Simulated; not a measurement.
# Al4As3LiSi, a composed functional: a self-consistent calculation at fixed positions

Program: an electronic-structure code (development build), plane waves with its own PAW datasets. The cell is a stack of two films. It was generated, and needn't be a real material.

## Input

Lengths are in Å, energies in eV and positions fractional. Keys for the starting density, mixing and convergence are left out.

```yaml
crystal:
  lattice:
    - [4.150017, 0.026857, -0.016967]
    - [2.098267, 3.610175, 0.02688]
    - [-0.058708, 0.14129, 14.523843]
  atoms:
    - { symbol: Al, position: [0.741, 0.331498, 0.093773] }
    - { symbol: Al, position: [0.044852, 0.673514, 0.304632] }
    - { symbol: Al, position: [0.400199, 0.038589, 0.542873] }
    - { symbol: As, position: [0.034015, 0.713813, 0.148335] }
    - { symbol: As, position: [0.372763, 0.035547, 0.364554] }
    - { symbol: As, position: [0.729491, 0.376207, 0.588174] }
    - { symbol: Al, position: [0.775452, 0.643056, 0.783771] }
    - { symbol: Li, position: [0.447537, 0.343222, 0.902388] }
    - { symbol: Si, position: [0.156351, 0.940834, 0.839485] }
kpoints:
  mp_grid: { grid: [5, 5, 2], shift: [0.5, 0.0, 0.5] }
magnetization:
  spin_polarized: false
scf:
  occupations: { method: gaussian, width: 0.0494 }
  lower_state_search: "off"
hamiltonian:
  pseudopotentials: { kind: paw }
  xc: { exchange: { rpw86: 0.82, rpbe: 0.18 }, correlation: pbe }
basis:
  ecutwfc: 420
```

## Result

- Free energy: -17691.9434 eV per cell, -1965.7715 eV per atom (its zero depends on the PAW datasets)
- Energy extrapolated to zero smearing: -17691.9417 eV per cell
- Valence electrons: 64
- k-points at the start of the run: 25
- Spin: not polarised

Electrons near each atom are the smooth valence density's integral over a sphere (radii in Å: Al 1.40, As 1.40, Li 1.40, Si 1.40). The spheres may overlap, only waves up to 11 Å⁻¹ are summed, and the values aren't ionic charges.

| Atom | Electrons |
|---|---|
| Al 1 | 1.96 |
| Al 2 | 2.23 |
| Al 3 | 2.09 |
| As 4 | 14.32 |
| As 5 | 14.17 |
| As 6 | 14.13 |
| Al 7 | 1.99 |
| Li 8 | 2.78 |
| Si 9 | 3.32 |

Long-wave Fourier components of the smooth valence density, as its integral over the cell times exp(-iG·r), in electrons:

| h k l | d, Å | Re | Im |
|---|---|---|---|
| 0 0 1 | 14.521 | -9.78 | -10.9 |
| 0 0 2 | 7.261 | -1.16 | -7.27 |
| 0 0 3 | 4.840 | -4.31 | 3.03 |
| 0 0 4 | 3.630 | -29.2 | -8.82 |
| 1 1 0 | 3.615 | 0.28 | -1.20 |
| 0 1 0 | 3.596 | 0.33 | 0.09 |
| 1 0 0 | 3.574 | 0.94 | -0.41 |
| 1 1 1 | 3.510 | 9.75 | 29.3 |
| 0 1 1 | 3.507 | 8.07 | 3.83 |
| 1 1 -1 | 3.506 | -7.75 | 5.08 |
| 1 0 -1 | 3.484 | 24.6 | -0.62 |
| 0 1 -1 | 3.475 | -14.2 | 22.6 |
| 1 0 1 | 3.457 | -0.52 | -10.1 |
| 0 1 2 | 3.248 | 1.51 | 11.1 |

This state isn't known to be the ground state.
